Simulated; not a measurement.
# SbN3O6Rb, r2SCAN with spin-orbit coupling: a self-consistent calculation at fixed positions

Program: an electronic-structure code (development build), plane waves with its own PAW datasets. The cell is a known structure type with other elements put in, at an estimated volume. It was generated, and needn't be a real material.

## Input

Lengths are in Å, energies in eV and positions fractional. Keys for the starting density, mixing and convergence are left out.

```yaml
crystal:
  lattice:
    - [3.81804, 2.204344, 3.081357]
    - [-3.81804, 2.204344, 3.081357]
    - [0.0, -4.408698, 3.081357]
  atoms:
    - { symbol: Sb, position: [0.0123, 0.0122, 0.0123] }
    - { symbol: "N", position: [0.0294, 0.0757, 0.4633] }
    - { symbol: "N", position: [0.4633, 0.0294, 0.0757] }
    - { symbol: "N", position: [0.0757, 0.4633, 0.0294] }
    - { symbol: O, position: [0.8367, 0.0636, 0.5892] }
    - { symbol: O, position: [0.5892, 0.8367, 0.0636] }
    - { symbol: O, position: [0.0636, 0.5892, 0.8367] }
    - { symbol: O, position: [0.2325, 0.0682, 0.577] }
    - { symbol: O, position: [0.577, 0.2325, 0.0682] }
    - { symbol: O, position: [0.0682, 0.577, 0.2325] }
    - { symbol: Rb, position: [0.5476, 0.5475, 0.5476] }
kpoints:
  mp_grid: { grid: [4, 4, 4], shift: [0.0, 0.0, 0.0] }
magnetization:
  noncollinear: true
  spin_orbit: true
scf:
  occupations: { method: fermi_dirac, width: 0.0404 }
hamiltonian:
  pseudopotentials: { kind: paw_fr }
  xc: r2scan
basis:
  ecutwfc: 500
```

## Result

- Free energy: -14317.2530 eV per cell, -1301.5685 eV per atom (its zero depends on the PAW datasets)
- Energy extrapolated to zero smearing: -14317.2261 eV per cell
- Valence electrons: 75
- k-points at the start of the run: 36
- Spin: spinor wavefunctions, with every site's spin moment under 0.01 μB

Electrons near each atom are the smooth valence density's integral over a sphere (radii in Å: Sb 1.40, N 1.02, O 0.95, Rb 1.40). The spheres may overlap, only waves up to 11 Å⁻¹ are summed, and the values aren't ionic charges.

| Atom | Electrons |
|---|---|
| Sb 1 | 12.79 |
| N 2 | 6.10 |
| N 3 | 6.10 |
| N 4 | 6.10 |
| O 5 | 6.00 |
| O 6 | 6.00 |
| O 7 | 6.00 |
| O 8 | 5.98 |
| O 9 | 5.98 |
| O 10 | 5.98 |
| Rb 11 | 7.45 |

Long-wave Fourier components of the smooth valence density, as its integral over the cell times exp(-iG·r), in electrons:

| h k l | d, Å | Re | Im |
|---|---|---|---|
| 0 0 1 | 5.378 | 13.4 | -2.42 |
| 0 1 0 | 5.378 | 13.4 | -2.42 |
| 1 0 0 | 5.378 | 13.4 | -2.42 |
| 0 1 -1 | 3.818 | 3.90 | 2.39 |
| 1 0 -1 | 3.818 | 3.90 | -2.38 |
| 1 -1 0 | 3.818 | 3.90 | 2.37 |
| 1 0 1 | 3.788 | 4.28 | 2.32 |
| 0 1 1 | 3.788 | 4.29 | 2.32 |
| 1 1 0 | 3.788 | 4.29 | 2.32 |
| 1 -1 1 | 3.113 | -10.4 | 4.63 |
| 1 -1 -1 | 3.113 | -10.4 | -4.63 |
| 1 1 -1 | 3.113 | -10.4 | 4.63 |
| 1 1 1 | 3.081 | -6.27 | 13.4 |
| 0 0 2 | 2.689 | 21.2 | -15.5 |

A later search on this cell and these settings reached a state 10 meV per atom lower, so the state above isn't the ground state.
